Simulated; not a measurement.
# HoSi2Ru3, PBE: a self-consistent calculation at fixed positions

Program: an electronic-structure code (development build), plane waves with its own PAW datasets. The cell is a known structure type with other elements put in, then strained and with its atoms displaced. It was generated, and needn't be a real material.

## Input

Lengths are in Å, energies in eV and positions fractional. Keys for the starting density, mixing and convergence are left out.

```yaml
crystal:
  lattice:
    - [2.915987, 5.007721, -0.026885]
    - [-2.903133, 5.000299, -0.012091]
    - [-0.008166, -0.01242, 3.149418]
  atoms:
    - { symbol: Ho, position: [0.994483, 0.01024, 0.015077] }
    - { symbol: Si, position: [0.342817, 0.322597, 0.001873] }
    - { symbol: Si, position: [0.661544, 0.662087, 0.981647] }
    - { symbol: Ru, position: [0.492915, 0.500506, 0.480577] }
    - { symbol: Ru, position: [0.50187, 0.995971, 0.494699] }
    - { symbol: Ru, position: [0.99921, 0.508932, 0.504836] }
kpoints:
  mp_grid: { grid: [4, 4, 6], shift: [0.5, 0.5, 0.0] }
magnetization:
  spin_polarized: false
scf:
  occupations: { method: fermi_dirac }
  lower_state_search: "off"
hamiltonian:
  pseudopotentials: { kind: paw }
  xc: pbe
basis:
  ecutwfc: 420
```

## Result

- Free energy: -30227.3733 eV per cell, -5037.8956 eV per atom (its zero depends on the PAW datasets)
- Energy extrapolated to zero smearing: -30226.9998 eV per cell
- Valence electrons: 77
- k-points at the start of the run: 48
- Spin: not polarised

Electrons near each atom are the smooth valence density's integral over a sphere (radii in Å: Ho 1.40, Si 1.40, Ru 1.40). The spheres may overlap, only waves up to 11 Å⁻¹ are summed, and the values aren't ionic charges.

| Atom | Electrons |
|---|---|
| Ho 1 | 18.92 |
| Si 2 | 4.66 |
| Si 3 | 4.62 |
| Ru 4 | 15.69 |
| Ru 5 | 15.67 |
| Ru 6 | 15.57 |

Long-wave Fourier components of the smooth valence density, as its integral over the cell times exp(-iG·r), in electrons:

| h k l | d, Å | Re | Im |
|---|---|---|---|
| 1 0 0 | 5.036 | 1.49 | 0.28 |
| 0 1 0 | 5.025 | 1.75 | -0.13 |
| 1 1 0 | 5.004 | 1.81 | 0.44 |
| 0 0 1 | 3.149 | -13.8 | -2.46 |
| 1 -1 0 | 2.909 | 5.65 | 1.39 |
| 2 1 0 | 2.897 | 5.71 | -0.26 |
| 1 2 0 | 2.891 | 5.55 | -2.79 |
| 1 0 -1 | 2.680 | 20.3 | 0.27 |
| 1 1 -1 | 2.675 | 20.3 | 1.20 |
| 0 1 1 | 2.669 | 20.0 | -2.28 |
| 0 1 -1 | 2.668 | 20.4 | -0.84 |
| 1 0 1 | 2.660 | 20.0 | 1.06 |
| 1 1 1 | 2.656 | 20.4 | -3.30 |
| 2 0 0 | 2.518 | 35.3 | 1.44 |

This state isn't known to be the ground state.
